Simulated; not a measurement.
# O2GaLi, r2SCAN: a self-consistent calculation at fixed positions

Program: an electronic-structure code (development build), plane waves with its own PAW datasets. The cell matches entry 1541860 of the Crystallography Open Database, at 1.027 times its volume per atom.

## Input

Lengths are in Å, energies in eV and positions fractional. Keys for the starting density, mixing and convergence are left out.

```yaml
crystal:
  lattice:
    - [2.937225, 0.0, 0.0]
    - [-1.468613, 2.543712, 0.0]
    - [-1.468613, 0.847904, 4.86494]
  atoms:
    - { symbol: O, position: [0.2417, 0.7583, 0.7251] }
    - { symbol: O, position: [0.7583, 0.2417, 0.2749] }
    - { symbol: Ga, position: [0.5, 0.5, 0.5] }
    - { symbol: Li, position: [0.0, 0.0, 0.0] }
kpoints:
  mp_grid: { grid: [7, 7, 4], shift: [0.5, 0.5, 0.5] }
magnetization:
  spin_polarized: false
scf:
  occupations: { method: fermi_dirac }
  lower_state_search: "off"
hamiltonian:
  pseudopotentials: { kind: paw }
  xc: r2scan
basis:
  ecutwfc: 500
```

## Result

- Free energy: -5136.0613 eV per cell, -1284.0153 eV per atom (its zero depends on the PAW datasets)
- Energy extrapolated to zero smearing: -5136.0613 eV per cell
- Valence electrons: 28
- k-points at the start of the run: 56
- Spin: not polarised

Electrons near each atom are the smooth valence density's integral over a sphere (radii in Å: O 0.95, Ga 1.40, Li 1.40). The spheres may overlap, only waves up to 11 Å⁻¹ are summed, and the values aren't ionic charges.

| Atom | Electrons |
|---|---|
| O 1 | 5.77 |
| O 2 | 5.77 |
| Ga 3 | 12.80 |
| Li 4 | 3.17 |

Long-wave Fourier components of the smooth valence density, as its integral over the cell times exp(-iG·r), in electrons:

| h k l | d, Å | Re | Im |
|---|---|---|---|
| 0 0 1 | 4.865 | -10.2 | 0.00 |
| 0 1 0 | 2.506 | -6.04 | 0.00 |
| 1 -1 -1 | 2.506 | -6.04 | 0.00 |
| 1 0 0 | 2.506 | -6.04 | 0.00 |
| 0 0 2 | 2.433 | 2.39 | 0.00 |
| 0 1 1 | 2.402 | 2.02 | 0.00 |
| 1 0 -1 | 2.402 | 2.02 | 0.00 |
| 1 -1 0 | 2.402 | 2.02 | 0.00 |
| 0 1 -1 | 2.087 | 15.1 | 0.00 |
| 1 0 1 | 2.087 | 15.1 | 0.00 |
| 1 -1 -2 | 2.087 | 15.1 | 0.00 |
| 0 1 2 | 1.918 | -3.85 | 0.00 |
| 1 -1 1 | 1.918 | -3.85 | 0.00 |
| 1 0 -2 | 1.918 | -3.85 | 0.00 |

This state isn't known to be the ground state.
